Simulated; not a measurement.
# Ir3Ag, a composed functional: a self-consistent calculation at fixed positions

Program: an electronic-structure code (development build), plane waves with its own PAW datasets. The cell is a known structure type with other elements put in, at an estimated volume. It was generated, and needn't be a real material.

## Input

Lengths are in Å, energies in eV and positions fractional. Keys for the starting density, mixing and convergence are left out.

```yaml
crystal:
  lattice:
    - [4.143126, 0.0, 0.0]
    - [0.0, 4.143126, 0.0]
    - [0.0, 0.0, 3.908609]
  atoms:
    - { symbol: Ir, position: [0.0, 0.5, 0.5] }
    - { symbol: Ir, position: [0.5, 0.0, 0.5] }
    - { symbol: Ag, position: [0.0, 0.0, 0.0] }
    - { symbol: Ir, position: [0.5, 0.5, 0.0] }
kpoints:
  mp_grid: { grid: [4, 4, 5], shift: [0.0, 0.0, 0.5] }
magnetization:
  spin_polarized: false
scf:
  occupations: { method: fermi_dirac }
  lower_state_search: "off"
hamiltonian:
  pseudopotentials: { kind: paw }
  xc: { exchange: rpbe, correlation: vwn5 }
basis:
  ecutwfc: 420
```

## Result

- Free energy: -43768.5257 eV per cell, -10942.1314 eV per atom (its zero depends on the PAW datasets)
- Energy extrapolated to zero smearing: -43768.4058 eV per cell
- Valence electrons: 70
- k-points at the start of the run: 18
- Spin: not polarised

Electrons near each atom are the smooth valence density's integral over a sphere (radii in Å: Ir 1.40, Ag 1.40). The spheres may overlap, only waves up to 11 Å⁻¹ are summed, and the values aren't ionic charges.

| Atom | Electrons |
|---|---|
| Ir 1 | 15.79 |
| Ir 2 | 15.79 |
| Ag 3 | 18.23 |
| Ir 4 | 15.80 |

Long-wave Fourier components of the smooth valence density, as its integral over the cell times exp(-iG·r), in electrons:

| h k l | d, Å | Re | Im |
|---|---|---|---|
| 0 1 0 | 4.143 | 2.48 | 0.00 |
| 1 0 0 | 4.143 | 2.48 | 0.00 |
| 0 0 1 | 3.909 | 2.52 | 0.00 |
| 1 1 0 | 2.930 | 2.69 | 0.00 |
| 1 -1 0 | 2.930 | 2.69 | 0.00 |
| 0 1 1 | 2.843 | 2.73 | 0.00 |
| 0 1 -1 | 2.843 | 2.73 | 0.00 |
| 1 0 1 | 2.843 | 2.73 | 0.00 |
| 1 0 -1 | 2.843 | 2.73 | 0.00 |
| 1 1 1 | 2.344 | 32.3 | 0.00 |
| 1 1 -1 | 2.344 | 32.3 | 0.00 |
| 1 -1 1 | 2.344 | 32.3 | 0.00 |
| 1 -1 -1 | 2.344 | 32.3 | 0.00 |
| 0 2 0 | 2.072 | 27.0 | 0.00 |

This state isn't known to be the ground state.
